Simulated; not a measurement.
# Sm2Cs2Se6Zn2, PBE: a self-consistent calculation at fixed positions

Program: an electronic-structure code (development build), plane waves with its own PAW datasets. The cell matches entry 4317670 of the Crystallography Open Database, at 1.015 times its volume per atom.

## Input

Lengths are in Å, energies in eV and positions fractional. Keys for the starting density, mixing and convergence are left out.

```yaml
crystal:
  lattice:
    - [4.214402, 0.0, 0.0]
    - [2.107201, -7.915759, 0.0]
    - [0.0, 0.0, -11.157337]
  atoms:
    - { symbol: Sm, position: [0.0, 0.0, 0.0] }
    - { symbol: Sm, position: [0.0, 0.0, 0.5] }
    - { symbol: Cs, position: [0.74053, 0.51894, 0.75] }
    - { symbol: Cs, position: [0.25947, 0.48106, 0.25] }
    - { symbol: Se, position: [0.37981, 0.24038, 0.93795] }
    - { symbol: Se, position: [0.62019, 0.75962, 0.43795] }
    - { symbol: Se, position: [0.62019, 0.75962, 0.06205] }
    - { symbol: Se, position: [0.37981, 0.24038, 0.56205] }
    - { symbol: Se, position: [0.05473, 0.89054, 0.75] }
    - { symbol: Se, position: [0.94527, 0.10946, 0.25] }
    - { symbol: Zn, position: [0.45985, 0.0803, 0.75] }
    - { symbol: Zn, position: [0.54015, 0.9197, 0.25] }
kpoints:
  mp_grid: { grid: [5, 3, 2], shift: [0.0, 0.5, 0.0] }
magnetization:
  spin_polarized: false
scf:
  occupations: { method: fermi_dirac }
  lower_state_search: "off"
hamiltonian:
  pseudopotentials: { kind: paw }
  xc: pbe
basis:
  ecutwfc: 420
```

## Result

- Free energy: -67290.7679 eV per cell, -5607.5640 eV per atom (its zero depends on the PAW datasets)
- Energy extrapolated to zero smearing: -67289.9581 eV per cell
- Valence electrons: 170
- k-points at the start of the run: 16
- Spin: not polarised

Electrons near each atom are the smooth valence density's integral over a sphere (radii in Å: Sm 1.40, Cs 1.40, Se 1.40, Zn 1.40). The spheres may overlap, only waves up to 11 Å⁻¹ are summed, and the values aren't ionic charges.

| Atom | Electrons |
|---|---|
| Sm 1 | 13.64 |
| Sm 2 | 13.64 |
| Cs 3 | 6.72 |
| Cs 4 | 6.72 |
| Se 5 | 15.08 |
| Se 6 | 15.08 |
| Se 7 | 15.08 |
| Se 8 | 15.08 |
| Se 9 | 15.11 |
| Se 10 | 15.11 |
| Zn 11 | 11.31 |
| Zn 12 | 11.31 |

Long-wave Fourier components of the smooth valence density, as its integral over the cell times exp(-iG·r), in electrons:

| h k l | d, Å | Re | Im |
|---|---|---|---|
| 0 1 0 | 7.916 | 60.3 | 0.00 |
| 0 1 1 | 6.456 | 12.6 | 0.00 |
| 0 1 -1 | 6.456 | -12.6 | 0.00 |
| 0 0 2 | 5.579 | 4.23 | 0.00 |
| 0 1 2 | 4.560 | -1.83 | 0.00 |
| 0 1 -2 | 4.560 | -1.83 | 0.00 |
| 1 0 0 | 4.073 | -10.5 | 0.00 |
| 1 1 0 | 4.073 | -10.5 | 0.00 |
| 0 2 0 | 3.958 | -4.93 | 0.00 |
| 1 0 1 | 3.826 | 17.3 | 0.00 |
| 1 0 -1 | 3.826 | -17.3 | 0.00 |
| 1 1 1 | 3.826 | -17.3 | 0.00 |
| 1 1 -1 | 3.826 | 17.3 | 0.00 |
| 0 2 1 | 3.730 | -4.22 | 0.00 |

This state isn't known to be the ground state.
